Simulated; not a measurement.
# F4Cl4Sn4, r2SCAN: a self-consistent calculation at fixed positions

Program: an electronic-structure code (development build), plane waves with its own PAW datasets. The cell is strained, with displaced atoms. It was generated, and needn't be a real material.

## Input

Lengths are in Å, energies in eV and positions fractional. Keys for the starting density, mixing and convergence are left out.

```yaml
crystal:
  lattice:
    - [6.101931, 0.000597, -0.001214]
    - [0.000426, 4.346209, -0.000396]
    - [-0.002009, -0.000919, 10.096583]
  atoms:
    - { symbol: F, position: [0.417013, 0.310687, 0.487396] }
    - { symbol: F, position: [0.063751, 0.763001, 0.996044] }
    - { symbol: F, position: [0.917134, 0.276367, 0.981243] }
    - { symbol: F, position: [0.635248, 0.753969, 0.458789] }
    - { symbol: Cl, position: [0.389303, 0.210651, 0.854964] }
    - { symbol: Cl, position: [0.059213, 0.717496, 0.356796] }
    - { symbol: Cl, position: [0.853679, 0.257058, 0.636644] }
    - { symbol: Cl, position: [0.568539, 0.703564, 0.12622] }
    - { symbol: Sn, position: [0.211858, 0.265134, 0.070653] }
    - { symbol: Sn, position: [0.329102, 0.741815, 0.58886] }
    - { symbol: Sn, position: [0.700412, 0.277679, 0.425669] }
    - { symbol: Sn, position: [0.81151, 0.679998, 0.89544] }
kpoints:
  mp_grid: { grid: [3, 4, 2], shift: [0.5, 0.0, 0.0] }
magnetization:
  spin_polarized: false
scf:
  occupations: { method: fermi_dirac }
  lower_state_search: "off"
hamiltonian:
  pseudopotentials: { kind: paw }
  xc: r2scan
basis:
  ecutwfc: 500
```

## Result

- Free energy: -31734.4768 eV per cell, -2644.5397 eV per atom (its zero depends on the PAW datasets)
- Energy extrapolated to zero smearing: -31734.4767 eV per cell
- Valence electrons: 112
- k-points at the start of the run: 14
- Spin: not polarised

Electrons near each atom are the smooth valence density's integral over a sphere (radii in Å: F 0.96, Cl 1.28, Sn 1.40). The spheres may overlap, only waves up to 11 Å⁻¹ are summed, and the values aren't ionic charges.

| Atom | Electrons |
|---|---|
| F 1 | 6.85 |
| F 2 | 6.83 |
| F 3 | 6.82 |
| F 4 | 6.77 |
| Cl 5 | 6.26 |
| Cl 6 | 6.17 |
| Cl 7 | 6.30 |
| Cl 8 | 6.18 |
| Sn 9 | 12.13 |
| Sn 10 | 11.88 |
| Sn 11 | 12.61 |
| Sn 12 | 12.37 |

Long-wave Fourier components of the smooth valence density, as its integral over the cell times exp(-iG·r), in electrons:

| h k l | d, Å | Re | Im |
|---|---|---|---|
| 0 0 1 | 10.097 | -0.12 | 2.21 |
| 1 0 0 | 6.102 | -1.06 | 4.14 |
| 1 0 -1 | 5.223 | 23.4 | -7.08 |
| 1 0 1 | 5.221 | 21.8 | -4.71 |
| 0 0 2 | 5.048 | 41.9 | 7.04 |
| 0 1 0 | 4.346 | -11.7 | -0.49 |
| 0 1 -1 | 3.992 | 3.42 | -1.87 |
| 0 1 1 | 3.992 | -3.61 | -0.08 |
| 1 0 -2 | 3.890 | 23.5 | -4.24 |
| 1 0 2 | 3.889 | -23.0 | 4.62 |
| 1 1 0 | 3.540 | -1.45 | -3.03 |
| 1 -1 0 | 3.540 | 1.18 | -5.65 |
| 0 0 3 | 3.365 | -0.04 | -4.29 |
| 1 1 -1 | 3.341 | -27.1 | -3.59 |

This state isn't known to be the ground state.
